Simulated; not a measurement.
# YOs2Ge2, PBE: a self-consistent calculation at fixed positions

Program: an electronic-structure code (development build), plane waves with its own PAW datasets. The cell is a known structure type with other elements put in, then strained and with its atoms displaced. It was generated, and needn't be a real material.

## Input

Lengths are in Å, energies in eV and positions fractional. Keys for the starting density, mixing and convergence are left out.

```yaml
crystal:
  lattice:
    - [-0.035476, 4.343539, 0.000276]
    - [4.236593, -0.035476, -0.00166]
    - [2.102504, 2.153708, -4.916838]
  atoms:
    - { symbol: "Y", position: [0.055989, 0.956735, 0.898382] }
    - { symbol: Os, position: [0.823151, 0.224368, 0.496958] }
    - { symbol: Os, position: [0.148733, 0.729184, 0.532228] }
    - { symbol: Ge, position: [0.345515, 0.428018, 0.272955] }
    - { symbol: Ge, position: [0.641902, 0.64921, 0.750615] }
kpoints:
  mp_grid: { grid: [5, 5, 4], shift: [0.5, 0.0, 0.5] }
magnetization:
  spin_polarized: false
scf:
  occupations: { method: gaussian, width: 0.0946 }
  lower_state_search: "off"
hamiltonian:
  pseudopotentials: { kind: paw }
  xc: pbe
basis:
  ecutwfc: 420
```

## Result

- Free energy: -35203.7636 eV per cell, -7040.7527 eV per atom (its zero depends on the PAW datasets)
- Energy extrapolated to zero smearing: -35203.7565 eV per cell
- Valence electrons: 71
- k-points at the start of the run: 50
- Spin: not polarised

Electrons near each atom are the smooth valence density's integral over a sphere (radii in Å: Y 1.40, Os 1.40, Ge 1.40). The spheres may overlap, only waves up to 11 Å⁻¹ are summed, and the values aren't ionic charges.

| Atom | Electrons |
|---|---|
| Y 1 | 9.16 |
| Os 2 | 15.41 |
| Os 3 | 15.62 |
| Ge 4 | 13.94 |
| Ge 5 | 14.25 |

Long-wave Fourier components of the smooth valence density, as its integral over the cell times exp(-iG·r), in electrons:

| h k l | d, Å | Re | Im |
|---|---|---|---|
| 0 0 1 | 4.916 | -20.7 | 7.31 |
| 1 0 0 | 3.973 | 5.30 | -1.87 |
| 1 0 1 | 3.973 | -20.0 | 2.64 |
| 0 1 1 | 3.892 | -11.0 | 9.25 |
| 0 1 0 | 3.889 | -9.53 | 5.95 |
| 1 -1 0 | 3.058 | 6.89 | 3.10 |
| 1 1 1 | 3.008 | 6.54 | -4.89 |
| 1 0 -1 | 2.616 | 7.87 | -3.78 |
| 1 0 2 | 2.616 | 20.1 | 1.61 |
| 1 -1 -1 | 2.597 | 8.25 | -5.61 |
| 1 -1 1 | 2.596 | 20.9 | -1.47 |
| 0 1 2 | 2.593 | 17.5 | -1.57 |
| 0 1 -1 | 2.591 | 17.6 | -3.36 |
| 1 1 2 | 2.566 | 14.6 | 5.19 |

This state isn't known to be the ground state.
